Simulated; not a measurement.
# Pb4Pd4O8, r2SCAN: a self-consistent calculation at fixed positions

Program: an electronic-structure code (development build), plane waves with its own PAW datasets. The cell is a slab in vacuum. It was generated, and needn't be a real material.

## Input

Lengths are in Å, energies in eV and positions fractional. Keys for the starting density, mixing and convergence are left out.

```yaml
crystal:
  lattice:
    - [4.817043, 0.0, 0.0]
    - [2.424452, 5.624881, 0.0]
    - [0.0, 0.0, 19.325712]
  atoms:
    - { symbol: Pb, position: [0.753502, 0.825488, 0.018201] }
    - { symbol: Pb, position: [0.026911, 0.291203, 0.274764] }
    - { symbol: Pb, position: [0.285878, 0.546649, 0.149467] }
    - { symbol: Pb, position: [0.647223, 0.040423, 0.390644] }
    - { symbol: Pd, position: [0.052239, 0.175715, 0.067534] }
    - { symbol: Pd, position: [0.324368, 0.64355, 0.356467] }
    - { symbol: Pd, position: [0.641054, 0.907725, 0.209898] }
    - { symbol: Pd, position: [0.958633, 0.413396, 0.481804] }
    - { symbol: O, position: [0.690874, 0.404797, 0.029435] }
    - { symbol: O, position: [0.915642, 0.958158, 0.299548] }
    - { symbol: O, position: [0.599174, 0.61348, 0.253233] }
    - { symbol: O, position: [0.790369, 0.109642, 0.501315] }
    - { symbol: O, position: [0.448641, 0.846899, 0.118386] }
    - { symbol: O, position: [0.732563, 0.386348, 0.378136] }
    - { symbol: O, position: [0.752508, 0.212313, 0.157737] }
    - { symbol: O, position: [0.028017, 0.690239, 0.417112] }
kpoints:
  mp_grid: { grid: [4, 3, 1], shift: [0.5, 0.5, 0.0] }
magnetization:
  spin_polarized: false
scf:
  occupations: { method: fermi_dirac, width: 0.1362 }
  lower_state_search: "off"
hamiltonian:
  pseudopotentials: { kind: paw }
  xc: r2scan
basis:
  ecutwfc: 500
```

## Result

- Free energy: -80157.9210 eV per cell, -5009.8701 eV per atom (its zero depends on the PAW datasets)
- Energy extrapolated to zero smearing: -80157.6138 eV per cell
- Valence electrons: 176
- k-points at the start of the run: 6
- Spin: not polarised

Electrons near each atom are the smooth valence density's integral over a sphere (radii in Å: Pb 1.40, Pd 1.40, O 0.95). The spheres may overlap, only waves up to 11 Å⁻¹ are summed, and the values aren't ionic charges.

| Atom | Electrons |
|---|---|
| Pb 1 | 11.75 |
| Pb 2 | 11.89 |
| Pb 3 | 11.81 |
| Pb 4 | 12.03 |
| Pd 5 | 17.22 |
| Pd 6 | 17.53 |
| Pd 7 | 17.12 |
| Pd 8 | 16.79 |
| O 9 | 5.51 |
| O 10 | 5.60 |
| O 11 | 5.57 |
| O 12 | 5.37 |
| O 13 | 5.56 |
| O 14 | 5.58 |
| O 15 | 5.48 |
| O 16 | 5.68 |

Long-wave Fourier components of the smooth valence density, as the integral over the cell of the density times exp(-iG·r), in electrons:

| h k l | d, Å | Re | Im |
|---|---|---|---|
| 0 0 1 | 19.326 | -3.00 | -104 |
| 0 0 2 | 9.663 | 10.0 | 1.77 |
| 0 0 3 | 6.442 | 2.51 | -32.7 |
| 0 1 0 | 5.625 | -1.30 | -2.83 |
| 0 1 1 | 5.401 | 22.3 | 2.02 |
| 0 1 -1 | 5.401 | 11.2 | 5.55 |
| 0 1 2 | 4.861 | -14.3 | -26.1 |
| 0 1 -2 | 4.861 | 2.20 | -4.08 |
| 0 0 4 | 4.831 | 5.48 | -4.17 |
| 1 1 0 | 4.433 | 0.73 | -7.45 |
| 1 0 0 | 4.424 | 13.1 | 27.7 |
| 1 1 1 | 4.321 | -4.54 | -16.1 |
| 1 1 -1 | 4.321 | -3.09 | -6.74 |
| 1 0 1 | 4.312 | -0.98 | 2.65 |

This state isn't known to be the ground state.
